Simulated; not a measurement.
# In8Nd2, PBE: a self-consistent calculation at fixed positions

Program: an electronic-structure code (development build), plane waves with its own PAW datasets. The cell is a known structure type with other elements put in, at an estimated volume. It was generated, and needn't be a real material.

## Input

Lengths are in Å, energies in eV and positions fractional. Keys for the starting density, mixing and convergence are left out.

```yaml
crystal:
  lattice:
    - [-4.25626552, 4.25626552, 3.74416928]
    - [4.25626552, -4.25626552, 3.74416928]
    - [4.25626552, 4.25626552, -3.74416928]
  atoms:
    - { symbol: In, position: [0.3625, 0.7992, 0.5633] }
    - { symbol: In, position: [0.7992, 0.7359, 0.4367] }
    - { symbol: In, position: [0.7359, 0.7992, 0.9367] }
    - { symbol: In, position: [0.7992, 0.3625, 0.0633] }
    - { symbol: In, position: [0.6375, 0.2008, 0.4367] }
    - { symbol: In, position: [0.2008, 0.6375, 0.9367] }
    - { symbol: In, position: [0.2641, 0.2008, 0.0633] }
    - { symbol: In, position: [0.2008, 0.2641, 0.5633] }
    - { symbol: Nd, position: [0.875, 0.125, 0.75], spin: 3.0 }
    - { symbol: Nd, position: [0.125, 0.875, 0.25], spin: -3.0 }
kpoints:
  mp_grid: { grid: [3, 3, 3], shift: [0.0, 0.0, 0.0] }
magnetization:
  spin_polarized: true
scf:
  occupations: { method: fermi_dirac }
hamiltonian:
  pseudopotentials: { kind: paw }
  xc: pbe
basis:
  ecutwfc: 420
```

## Result

- Free energy: -59439.5535 eV per cell, -5943.9554 eV per atom (its zero depends on the PAW datasets)
- Energy extrapolated to zero smearing: -59439.3640 eV per cell
- Valence electrons: 132
- k-points at the start of the run: 14 (the crystal's symmetry wasn't imposed)
- Spin: collinear
- Total spin moment of the cell: about 0.0 μB

Electrons near each atom are the smooth valence density's integral over a sphere (radii in Å: In 1.40, Nd 1.40). The spheres may overlap, only waves up to 11 Å⁻¹ are summed, and the values aren't ionic charges. The spin moments are the program's own, from other spheres that don't overlap.

| Atom | Electrons | Spin moment, μB |
|---|---|---|
| In 1 | 11.52 | -0.01 |
| In 2 | 11.52 | 0.01 |
| In 3 | 11.52 | -0.01 |
| In 4 | 11.52 | 0.01 |
| In 5 | 11.52 | 0.01 |
| In 6 | 11.52 | -0.01 |
| In 7 | 11.52 | 0.01 |
| In 8 | 11.52 | -0.01 |
| Nd 9 | 12.08 | 3.23 |
| Nd 10 | 12.08 | -3.23 |

Long-wave Fourier components of the smooth valence density, as its integral over the cell times exp(-iG·r), in electrons:

| h k l | d, Å | Re | Im |
|---|---|---|---|
| 0 1 0 | 5.622 | 12.8 | 0.00 |
| 0 1 -1 | 5.622 | -12.8 | 0.00 |
| 1 0 0 | 5.622 | 12.8 | 0.00 |
| 1 0 -1 | 5.622 | 12.8 | 0.00 |
| 1 -1 1 | 4.256 | -30.2 | 0.00 |
| 1 -1 -1 | 4.256 | 30.2 | 0.00 |
| 0 1 1 | 3.394 | -8.58 | 0.01 |
| 0 1 -2 | 3.394 | 8.58 | -0.01 |
| 1 0 1 | 3.394 | 8.58 | -0.01 |
| 1 0 -2 | 3.394 | 8.58 | -0.01 |
| 1 -2 0 | 3.394 | 8.58 | 0.01 |
| 1 -2 1 | 3.394 | 8.58 | 0.01 |
| 2 -1 0 | 3.394 | 8.58 | -0.01 |
| 2 -1 -1 | 3.394 | -8.58 | 0.01 |

This state isn't known to be the ground state. An open f shell has many self-consistent states, and a run often ends in a higher one.
